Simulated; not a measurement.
# In6Ce4, PBE: a self-consistent calculation at fixed positions

Program: an electronic-structure code (development build), plane waves with its own PAW datasets. The cell is a known structure type with other elements put in, then strained and with its atoms displaced. It was generated, and needn't be a real material.

## Input

Lengths are in Å, energies in eV and positions fractional. Keys for the starting density, mixing and convergence are left out.

```yaml
crystal:
  lattice:
    - [7.798763, 0.117168, -0.090707]
    - [0.117168, 7.877342, -0.02271]
    - [-0.052544, -0.013155, 4.62292]
  atoms:
    - { symbol: In, position: [0.003219, 0.995693, 0.9915] }
    - { symbol: In, position: [0.493134, 0.508815, 0.99951] }
    - { symbol: Ce, position: [0.184928, 0.683172, 0.491313] }
    - { symbol: Ce, position: [0.321953, 0.181588, 0.501985] }
    - { symbol: Ce, position: [0.823889, 0.318015, 0.507129] }
    - { symbol: Ce, position: [0.674636, 0.823972, 0.503047] }
    - { symbol: In, position: [0.381425, 0.879515, 0.994732] }
    - { symbol: In, position: [0.120355, 0.382416, 0.995309] }
    - { symbol: In, position: [0.620495, 0.123631, 0.994866] }
    - { symbol: In, position: [0.874739, 0.610678, 0.997185] }
kpoints:
  mp_grid: { grid: [3, 3, 4], shift: [0.5, 0.0, 0.0] }
magnetization:
  spin_polarized: false
scf:
  occupations: { method: fermi_dirac }
  lower_state_search: "off"
hamiltonian:
  pseudopotentials: { kind: paw }
  xc: pbe
basis:
  ecutwfc: 420
```

## Result

- Free energy: -59892.6580 eV per cell, -5989.2658 eV per atom (its zero depends on the PAW datasets)
- Energy extrapolated to zero smearing: -59892.1581 eV per cell
- Valence electrons: 126
- k-points at the start of the run: 19
- Spin: not polarised

Electrons near each atom are the smooth valence density's integral over a sphere (radii in Å: In 1.40, Ce 1.40). The spheres may overlap, only waves up to 11 Å⁻¹ are summed, and the values aren't ionic charges.

| Atom | Electrons |
|---|---|
| In 1 | 11.39 |
| In 2 | 11.41 |
| Ce 3 | 9.28 |
| Ce 4 | 9.29 |
| Ce 5 | 9.29 |
| Ce 6 | 9.29 |
| In 7 | 11.67 |
| In 8 | 11.68 |
| In 9 | 11.64 |
| In 10 | 11.66 |

Long-wave Fourier components of the smooth valence density, as its integral over the cell times exp(-iG·r), in electrons:

| h k l | d, Å | Re | Im |
|---|---|---|---|
| 0 1 0 | 7.875 | -0.34 | 0.30 |
| 1 0 0 | 7.795 | -0.82 | -0.72 |
| 1 1 0 | 5.624 | -7.35 | -1.10 |
| 1 -1 0 | 5.459 | -8.64 | 1.20 |
| 0 0 1 | 4.622 | 29.6 | 1.89 |
| 1 0 -1 | 4.016 | 0.65 | -0.31 |
| 0 1 -1 | 3.995 | -1.57 | -0.29 |
| 0 1 1 | 3.977 | -0.28 | 1.10 |
| 0 2 0 | 3.937 | 4.76 | -0.06 |
| 1 0 1 | 3.936 | -0.49 | 0.16 |
| 2 0 0 | 3.897 | 4.01 | 0.72 |
| 1 1 -1 | 3.607 | 2.81 | -0.32 |
| 1 2 0 | 3.557 | 9.17 | 1.92 |
| 1 -1 -1 | 3.549 | 3.18 | -0.16 |

This state isn't known to be the ground state.
